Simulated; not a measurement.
# Rh6B4Ce2, PBE: a self-consistent calculation at fixed positions

Program: an electronic-structure code (development build), plane waves with its own PAW datasets. The cell is strained, with displaced atoms. It was generated, and needn't be a real material.

## Input

Lengths are in Å, energies in eV and positions fractional. Keys for the starting density, mixing and convergence are left out.

```yaml
crystal:
  lattice:
    - [2.629183, 4.611403, -0.012977]
    - [-2.684211, 4.634707, 3.073918]
    - [0.06014, -0.051655, 6.280231]
  atoms:
    - { symbol: Rh, position: [0.497584, 0.493719, 0.99437] }
    - { symbol: Rh, position: [0.499175, 0.496308, 0.490439] }
    - { symbol: Rh, position: [0.504789, 0.997573, 0.253211] }
    - { symbol: Rh, position: [0.508332, 0.980466, 0.761558] }
    - { symbol: Rh, position: [0.009003, 0.489858, 0.995135] }
    - { symbol: Rh, position: [0.008393, 0.498484, 0.491102] }
    - { symbol: B, position: [0.339896, 0.331281, 0.33551] }
    - { symbol: B, position: [0.337337, 0.340678, 0.838033] }
    - { symbol: B, position: [0.667026, 0.670033, 0.161681] }
    - { symbol: B, position: [0.662975, 0.669501, 0.65635] }
    - { symbol: Ce, position: [0.996454, 0.991943, 0.009263] }
    - { symbol: Ce, position: [2.9e-05, 0.001093, 0.498249] }
kpoints:
  mp_grid: { grid: [4, 4, 4], shift: [0.5, 0.5, 0.5] }
magnetization:
  spin_polarized: false
scf:
  occupations: { method: cold, width: 0.0929 }
  lower_state_search: "off"
hamiltonian:
  pseudopotentials: { kind: paw }
  xc: pbe
basis:
  ecutwfc: 420
```

## Result

- Free energy: -52199.8118 eV per cell, -4349.9843 eV per atom (its zero depends on the PAW datasets)
- Energy extrapolated to zero smearing: -52199.8125 eV per cell
- Valence electrons: 138
- k-points at the start of the run: 32
- Spin: not polarised

Electrons near each atom are the smooth valence density's integral over a sphere (radii in Å: Rh 1.40, B 1.15, Ce 1.40). The spheres may overlap, only waves up to 11 Å⁻¹ are summed, and the values aren't ionic charges.

| Atom | Electrons |
|---|---|
| Rh 1 | 16.79 |
| Rh 2 | 16.74 |
| Rh 3 | 16.76 |
| Rh 4 | 16.69 |
| Rh 5 | 16.76 |
| Rh 6 | 16.72 |
| B 7 | 3.10 |
| B 8 | 3.11 |
| B 9 | 3.05 |
| B 10 | 3.03 |
| Ce 11 | 9.48 |
| Ce 12 | 9.48 |

Long-wave Fourier components of the smooth valence density, as its integral over the cell times exp(-iG·r), in electrons:

| h k l | d, Å | Re | Im |
|---|---|---|---|
| 0 0 1 | 5.271 | 0.74 | -1.43 |
| 0 1 1 | 5.149 | -0.85 | -0.54 |
| 0 1 0 | 4.665 | -16.5 | 0.46 |
| 1 1 0 | 4.635 | -16.3 | 1.53 |
| 1 0 0 | 4.593 | -16.6 | -0.44 |
| 1 0 -1 | 4.063 | -0.41 | 0.40 |
| 1 1 1 | 4.044 | 0.44 | -0.02 |
| 0 1 2 | 3.139 | -50.5 | -5.26 |
| 1 1 -1 | 3.102 | -1.58 | 0.35 |
| 1 0 1 | 3.068 | -0.76 | -0.38 |
| 1 2 1 | 3.044 | 1.55 | 0.89 |
| 1 -1 -1 | 3.027 | 1.00 | 0.75 |
| 0 1 -1 | 2.815 | 1.59 | -0.49 |
| 0 2 1 | 2.760 | -1.73 | 1.14 |

This state isn't known to be the ground state.
